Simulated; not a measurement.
# Be4In4SrMnO3, a composed functional: a self-consistent calculation at fixed positions

Program: an electronic-structure code (development build), plane waves with its own PAW datasets. The cell is a stack of two films. It was generated, and needn't be a real material.

## Input

Lengths are in Å, energies in eV and positions fractional. Keys for the starting density, mixing and convergence are left out.

```yaml
crystal:
  lattice:
    - [3.489057, -0.004093, -0.007928]
    - [0.004093, -3.493466, 0.001901]
    - [-0.035933, -0.008615, 15.880018]
  atoms:
    - { symbol: Be, position: [0.751531, 0.58756, 0.127575] }
    - { symbol: Be, position: [0.765848, 0.556965, 0.286233] }
    - { symbol: Be, position: [0.714056, 0.632578, 0.443684] }
    - { symbol: Be, position: [0.785117, 0.594853, 0.612738] }
    - { symbol: In, position: [0.260489, 0.102461, 0.047737] }
    - { symbol: In, position: [0.253006, 0.057209, 0.209934] }
    - { symbol: In, position: [0.32693, 0.045863, 0.374236] }
    - { symbol: In, position: [0.223504, 0.101693, 0.529756] }
    - { symbol: Sr, position: [0.648449, 0.075075, 0.909523] }
    - { symbol: Mn, position: [0.160187, 0.53151, 0.765968] }
    - { symbol: O, position: [0.066837, 0.584504, 0.900138] }
    - { symbol: O, position: [0.114014, 0.037613, 0.76832] }
    - { symbol: O, position: [0.641194, 0.612893, 0.758526] }
kpoints:
  mp_grid: { grid: [5, 5, 2], shift: [0.5, 0.0, 0.0] }
magnetization:
  spin_polarized: false
scf:
  occupations: { method: gaussian, width: 0.1349 }
  lower_state_search: "off"
hamiltonian:
  pseudopotentials: { kind: paw }
  xc:
    exchange: { pbe: { weight: 1.0, kappa: 0.807, mu: 0.1594 } }
    correlation: { pbe: { weight: 1.0, beta: 0.0538 } }
basis:
  ecutwfc: 420
```

## Result

- Free energy: -31652.1932 eV per cell, -2434.7841 eV per atom (its zero depends on the PAW datasets)
- Energy extrapolated to zero smearing: -31652.1595 eV per cell
- Valence electrons: 103
- k-points at the start of the run: 26
- Spin: not polarised

Electrons near each atom are the smooth valence density's integral over a sphere (radii in Å: Be 1.31, In 1.40, Sr 1.40, Mn 1.40, O 0.95). The spheres may overlap, only waves up to 11 Å⁻¹ are summed, and the values aren't ionic charges.

| Atom | Electrons |
|---|---|
| Be 1 | 1.60 |
| Be 2 | 1.67 |
| Be 3 | 1.81 |
| Be 4 | 1.32 |
| In 5 | 11.71 |
| In 6 | 11.74 |
| In 7 | 11.83 |
| In 8 | 11.63 |
| Sr 9 | 8.37 |
| Mn 10 | 16.64 |
| O 11 | 5.62 |
| O 12 | 5.75 |
| O 13 | 5.73 |

Long-wave Fourier components of the smooth valence density, as its integral over the cell times exp(-iG·r), in electrons:

| h k l | d, Å | Re | Im |
|---|---|---|---|
| 0 0 1 | 15.880 | 6.99 | 9.86 |
| 0 0 2 | 7.940 | -9.36 | 11.8 |
| 0 0 3 | 5.293 | -11.5 | -12.6 |
| 0 0 4 | 3.970 | 17.1 | -7.46 |
| 0 1 0 | 3.494 | 18.2 | -9.85 |
| 1 0 0 | 3.489 | 4.55 | -36.5 |
| 0 1 1 | 3.413 | -12.2 | -22.1 |
| 0 1 -1 | 3.411 | 5.43 | 23.3 |
| 1 0 -1 | 3.411 | 8.22 | -7.40 |
| 1 0 1 | 3.405 | -3.07 | 14.2 |
| 1 0 -2 | 3.200 | -1.71 | 3.59 |
| 0 1 2 | 3.199 | 10.7 | -12.5 |
| 0 1 -2 | 3.196 | 18.7 | -7.13 |
| 1 0 2 | 3.189 | -8.63 | 1.40 |

This state isn't known to be the ground state.
